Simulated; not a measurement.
# Se4Cm2, a composed functional: a self-consistent calculation at fixed positions

Program: an electronic-structure code (development build), plane waves with its own PAW datasets. The cell is strained, with displaced atoms. It was generated, and needn't be a real material.

## Input

Lengths are in Å, energies in eV and positions fractional. Keys for the starting density, mixing and convergence are left out.

```yaml
crystal:
  lattice:
    - [4.072786, -0.059765, 0.081965]
    - [-0.059765, 4.210225, 0.117438]
    - [0.167473, 0.239951, 8.415635]
  atoms:
    - { symbol: Se, position: [0.946707, 0.083431, 0.997373] }
    - { symbol: Se, position: [0.497819, 0.505959, 0.993243] }
    - { symbol: Se, position: [0.517087, 0.978493, 0.616943] }
    - { symbol: Se, position: [0.99258, 0.51652, 0.391766] }
    - { symbol: Cm, position: [0.468107, 0.997493, 0.291585] }
    - { symbol: Cm, position: [0.999335, 0.476065, 0.717149] }
kpoints:
  mp_grid: { grid: [5, 4, 2], shift: [0.5, 0.0, 0.5] }
magnetization:
  spin_polarized: false
scf:
  occupations: { method: fermi_dirac }
  lower_state_search: "off"
hamiltonian:
  pseudopotentials: { kind: paw }
  xc: { exchange: rpw86, correlation: pbe }
basis:
  ecutwfc: 420
```

## Result

- Free energy: -54613.2557 eV per cell, -9102.2093 eV per atom (its zero depends on the PAW datasets)
- Energy extrapolated to zero smearing: -54612.6810 eV per cell
- Valence electrons: 100
- k-points at the start of the run: 20
- Spin: not polarised

Electrons near each atom are the smooth valence density's integral over a sphere (radii in Å: Se 1.40, Cm 1.40). The spheres may overlap, only waves up to 11 Å⁻¹ are summed, and the values aren't ionic charges.

| Atom | Electrons |
|---|---|
| Se 1 | 14.97 |
| Se 2 | 14.93 |
| Se 3 | 15.12 |
| Se 4 | 15.14 |
| Cm 5 | 15.46 |
| Cm 6 | 15.49 |

Long-wave Fourier components of the smooth valence density, as its integral over the cell times exp(-iG·r), in electrons:

| h k l | d, Å | Re | Im |
|---|---|---|---|
| 0 0 1 | 8.400 | -0.38 | 1.74 |
| 0 1 0 | 4.204 | -1.64 | -4.55 |
| 0 0 2 | 4.200 | 7.28 | 2.55 |
| 1 0 0 | 4.069 | -0.39 | 3.56 |
| 0 1 1 | 3.849 | -0.14 | -14.9 |
| 1 0 1 | 3.723 | -3.45 | 9.06 |
| 0 1 -1 | 3.676 | -3.45 | -0.81 |
| 1 0 -1 | 3.604 | 2.24 | -2.78 |
| 0 1 2 | 3.060 | -2.38 | -17.0 |
| 1 0 2 | 2.985 | 1.52 | 17.6 |
| 1 -1 0 | 2.969 | -22.2 | 9.39 |
| 0 1 -2 | 2.890 | -2.03 | 9.83 |
| 1 1 0 | 2.880 | -18.4 | -5.34 |
| 1 0 -2 | 2.864 | -1.51 | -7.05 |

This state isn't known to be the ground state.
